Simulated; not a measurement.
# AuZn2Cu, ωPBEh: a self-consistent calculation at fixed positions

Program: an electronic-structure code (development build), plane waves with its own PAW datasets. The cell is strained, with displaced atoms. It was generated, and needn't be a real material.

## Input

Lengths are in Å, energies in eV and positions fractional. Keys for the starting density, mixing and convergence are left out.

```yaml
crystal:
  lattice:
    - [8.2e-05, 2.983936, 2.983411]
    - [2.983504, 0.000278, 2.983215]
    - [2.983643, 2.983879, 0.00014]
  atoms:
    - { symbol: Au, position: [0.956993, 0.075441, 0.012458] }
    - { symbol: Zn, position: [0.238774, 0.292011, 0.205909] }
    - { symbol: Zn, position: [0.785375, 0.660746, 0.776715] }
    - { symbol: Cu, position: [0.510019, 0.490836, 0.421622] }
kpoints:
  mp_grid: { grid: [3, 3, 3], shift: [0, 0, 0] }
magnetization:
  spin_polarized: false
scf:
  occupations: { method: fermi_dirac }
hamiltonian:
  pseudopotentials: { kind: paw }
  xc: wpbeh
basis:
  ecutwfc: 420
```

## Result

The hybrid ran on the mesh above. Its free energy and density were then corrected to a 5×5×5 mesh, by adding the change that a PBE run showed between the two meshes.

- Free energy: -26401.4699 eV per cell, -6600.3675 eV per atom (its zero depends on the PAW datasets)
- Valence electrons: 62
- k-points at the start of the run: 14
- Spin: not polarised

Electrons near each atom are the smooth valence density's integral over a sphere (radii in Å: Au 1.40, Zn 1.40, Cu 1.40). The spheres may overlap, only waves up to 11 Å⁻¹ are summed, and the values aren't ionic charges.

| Atom | Electrons |
|---|---|
| Au 1 | 18.49 |
| Zn 2 | 11.78 |
| Zn 3 | 12.39 |
| Cu 4 | 18.98 |

Long-wave Fourier components of the smooth valence density, as its integral over the cell times exp(-iG·r), in electrons:

| h k l | d, Å | Re | Im |
|---|---|---|---|
| 1 1 1 | 3.445 | -0.33 | -10.8 |
| 1 0 0 | 3.445 | -0.20 | 4.28 |
| 0 0 1 | 3.445 | 3.42 | -8.15 |
| 0 1 0 | 3.445 | -11.0 | -7.98 |
| 1 0 1 | 2.984 | 9.00 | 8.69 |
| 0 1 1 | 2.983 | 6.13 | -1.85 |
| 1 1 0 | 2.983 | 9.79 | -3.65 |
| 1 1 2 | 2.110 | 26.7 | 9.54 |
| 2 1 1 | 2.110 | 31.7 | 5.48 |
| 1 -1 0 | 2.110 | 28.4 | 1.25 |
| 1 0 -1 | 2.110 | 30.5 | -5.39 |
| 1 2 1 | 2.110 | 27.2 | 4.18 |
| 0 1 -1 | 2.110 | 28.5 | -7.00 |
| 2 1 2 | 1.799 | 3.14 | -8.39 |

This state isn't known to be the ground state.
